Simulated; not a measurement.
# GeS4YLi2, a composed functional: a self-consistent calculation at fixed positions

Program: an electronic-structure code (development build), plane waves with its own PAW datasets. The cell is a known structure type with other elements put in, then strained and with its atoms displaced. It was generated, and needn't be a real material.

## Input

Lengths are in Å, energies in eV and positions fractional. Keys for the starting density, mixing and convergence are left out.

```yaml
crystal:
  lattice:
    - [-3.216211, 3.192652, 3.774052]
    - [3.210553, -3.203902, 3.778772]
    - [3.18904, 3.176731, -3.783547]
  atoms:
    - { symbol: Ge, position: [0.533998, 0.509032, 0.001938] }
    - { symbol: S, position: [0.128437, 0.503749, 0.980823] }
    - { symbol: S, position: [0.490267, 0.483765, 0.604345] }
    - { symbol: S, position: [0.515278, 0.147965, 0.007051] }
    - { symbol: S, position: [0.863537, 0.854948, 0.383282] }
    - { symbol: "Y", position: [0.035876, 0.047599, 0.01054] }
    - { symbol: Li, position: [0.79991, 0.228295, 0.504699] }
    - { symbol: Li, position: [0.280536, 0.746574, 0.472268] }
kpoints:
  mp_grid: { grid: [4, 4, 4], shift: [0.0, 0.5, 0.5] }
magnetization:
  spin_polarized: false
scf:
  occupations: { method: fermi_dirac }
  lower_state_search: "off"
hamiltonian:
  pseudopotentials: { kind: paw }
  xc: { exchange: r2scan, correlation: pbe }
basis:
  ecutwfc: 500
```

## Result

- Free energy: -12204.9225 eV per cell, -1525.6153 eV per atom (its zero depends on the PAW datasets)
- Energy extrapolated to zero smearing: -12204.8671 eV per cell
- Valence electrons: 55
- k-points at the start of the run: 32
- Spin: not polarised

Electrons near each atom are the smooth valence density's integral over a sphere (radii in Å: Ge 1.40, S 1.32, Y 1.40, Li 1.40). The spheres may overlap, only waves up to 11 Å⁻¹ are summed, and the values aren't ionic charges.

| Atom | Electrons |
|---|---|
| Ge 1 | 13.68 |
| S 2 | 5.50 |
| S 3 | 5.49 |
| S 4 | 5.55 |
| S 5 | 5.65 |
| Y 6 | 8.70 |
| Li 7 | 3.19 |
| Li 8 | 2.97 |

Long-wave Fourier components of the smooth valence density, as its integral over the cell times exp(-iG·r), in electrons:

| h k l | d, Å | Re | Im |
|---|---|---|---|
| 1 0 -1 | 4.886 | -6.49 | 0.02 |
| 0 1 0 | 4.879 | -7.59 | -2.06 |
| 0 1 -1 | 4.876 | -7.67 | -1.84 |
| 1 0 0 | 4.862 | -6.52 | 0.94 |
| 1 -1 0 | 4.534 | 17.1 | -0.28 |
| 0 0 1 | 4.495 | 16.2 | -0.87 |
| 1 1 -1 | 3.776 | 3.47 | -4.42 |
| 1 -1 -1 | 3.200 | 10.6 | -1.67 |
| 1 -1 1 | 3.185 | 9.92 | -2.82 |
| 0 2 -1 | 2.903 | 16.3 | -10.3 |
| 2 0 -1 | 2.900 | 15.2 | -14.5 |
| 1 1 -2 | 2.896 | 17.1 | 2.20 |
| 1 1 0 | 2.887 | 15.9 | 1.28 |
| 2 -1 -1 | 2.682 | -2.31 | 7.49 |

This state isn't known to be the ground state.
